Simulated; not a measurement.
# ScZn, r2SCAN: a self-consistent calculation at fixed positions

Program: an electronic-structure code (development build), plane waves with its own PAW datasets. The cell is a known structure type with other elements put in, then strained and with its atoms displaced. It was generated, and needn't be a real material.

## Input

Lengths are in Å, energies in eV and positions fractional. Keys for the starting density, mixing and convergence are left out.

```yaml
crystal:
  lattice:
    - [3.248006, -0.014116, -0.012775]
    - [-0.014116, 3.230704, -0.020487]
    - [-0.012775, -0.020487, 3.072383]
  atoms:
    - { symbol: Sc, position: [0.510722, 0.460152, 0.510567] }
    - { symbol: Zn, position: [0.99302, 0.014191, 0.967383] }
kpoints:
  mp_grid: { grid: [6, 6, 6], shift: [0.0, 0.0, 0.5] }
magnetization:
  spin_polarized: false
scf:
  occupations: { method: fermi_dirac }
  lower_state_search: "off"
hamiltonian:
  pseudopotentials: { kind: paw }
  xc: r2scan
basis:
  ecutwfc: 500
```

## Result

- Free energy: -5466.7482 eV per cell, -2733.3741 eV per atom (its zero depends on the PAW datasets)
- Energy extrapolated to zero smearing: -5466.7192 eV per cell
- Valence electrons: 23
- k-points at the start of the run: 108
- Spin: not polarised

Electrons near each atom are the smooth valence density's integral over a sphere (radii in Å: Sc 1.40, Zn 1.40). The spheres may overlap, only waves up to 11 Å⁻¹ are summed, and the values aren't ionic charges.

| Atom | Electrons |
|---|---|
| Sc 1 | 9.71 |
| Zn 2 | 11.63 |

Long-wave Fourier components of the smooth valence density, as its integral over the cell times exp(-iG·r), in electrons:

| h k l | d, Å | Re | Im |
|---|---|---|---|
| 1 0 0 | 3.248 | 2.13 | 0.85 |
| 0 1 0 | 3.230 | 2.31 | -2.48 |
| 0 0 1 | 3.072 | 2.01 | 2.20 |
| 1 -1 0 | 2.300 | 11.6 | -0.55 |
| 1 1 0 | 2.280 | 11.7 | 0.54 |
| 1 0 -1 | 2.241 | 11.5 | -1.12 |
| 0 1 -1 | 2.241 | 11.1 | -0.57 |
| 1 0 1 | 2.223 | 11.3 | 1.09 |
| 0 1 1 | 2.212 | 11.4 | 1.63 |
| 1 -1 1 | 1.845 | 2.10 | 3.32 |
| 1 1 -1 | 1.844 | 2.10 | -2.36 |
| 1 -1 -1 | 1.838 | 2.28 | 0.49 |
| 1 1 1 | 1.818 | 2.14 | 0.50 |
| 2 0 0 | 1.624 | 8.07 | 0.07 |

This state isn't known to be the ground state.
